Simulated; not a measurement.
# H2GeS4, a composed functional: a self-consistent calculation at fixed positions

Program: an electronic-structure code (development build), plane waves with its own PAW datasets. The cell is a known structure type with other elements put in, at an estimated volume. It was generated, and needn't be a real material.

## Input

Lengths are in Å, energies in eV and positions fractional. Keys for the starting density, mixing and convergence are left out.

```yaml
crystal:
  lattice:
    - [0.0, 4.991128, 0.0]
    - [4.991128, 0.0, 0.0]
    - [2.495564, 2.495564, -4.947489]
  atoms:
    - { symbol: H, position: [0.25, 0.75, 0.5] }
    - { symbol: Ge, position: [0.75, 0.25, 0.5] }
    - { symbol: S, position: [0.8816, 0.3103, 0.7628] }
    - { symbol: S, position: [0.6897, 0.6444, 0.2372] }
    - { symbol: S, position: [0.3556, 0.9269, 0.7628] }
    - { symbol: S, position: [0.0731, 0.1184, 0.2372] }
    - { symbol: H, position: [0.5, 0.5, 0.0] }
kpoints:
  mp_grid: { grid: [3, 3, 2], shift: [0, 0, 0] }
magnetization:
  spin_polarized: false
scf:
  occupations: { method: gaussian, width: 0.0734 }
hamiltonian:
  pseudopotentials: { kind: paw }
  xc: { preset: r2scan0, exx: 0.373 }
basis:
  ecutwfc: 500
```

## Result

The hybrid ran on the mesh above. Its free energy and density were then corrected to a 4×4×4 mesh, by adding the change that an r2SCAN run showed between the two meshes.

- Free energy: -7948.3242 eV per cell, -1135.4749 eV per atom (its zero depends on the PAW datasets)
- Valence electrons: 40
- k-points at the start of the run: 10
- Spin: not polarised

Electrons near each atom are the smooth valence density's integral over a sphere (radii in Å: H 0.66, Ge 1.40, S 1.32). The spheres may overlap, only waves up to 11 Å⁻¹ are summed, and the values aren't ionic charges.

| Atom | Electrons |
|---|---|
| H 1 | 0.33 |
| Ge 2 | 14.11 |
| S 3 | 5.25 |
| S 4 | 5.26 |
| S 5 | 5.24 |
| S 6 | 5.25 |
| H 7 | 0.37 |

Long-wave Fourier components of the smooth valence density, as its integral over the cell times exp(-iG·r), in electrons:

| h k l | d, Å | Re | Im |
|---|---|---|---|
| 0 0 1 | 4.947 | -10.4 | -0.02 |
| 0 1 0 | 4.456 | 1.92 | -12.2 |
| 0 1 1 | 4.456 | 1.94 | 12.2 |
| 1 0 0 | 4.456 | 1.94 | 12.2 |
| 1 0 1 | 4.456 | 1.93 | -12.2 |
| 1 1 1 | 3.529 | -10.1 | 0.01 |
| 1 -1 0 | 3.529 | -10.1 | 0.00 |
| 1 1 0 | 2.873 | 10.3 | -8.81 |
| 1 1 2 | 2.873 | 10.3 | 8.78 |
| 1 -1 1 | 2.873 | 10.3 | -8.80 |
| 1 -1 -1 | 2.873 | 10.3 | 8.83 |
| 0 1 2 | 2.752 | -1.63 | -7.70 |
| 0 1 -1 | 2.752 | -1.63 | 7.69 |
| 1 0 2 | 2.752 | -1.63 | 7.68 |

This state isn't known to be the ground state.
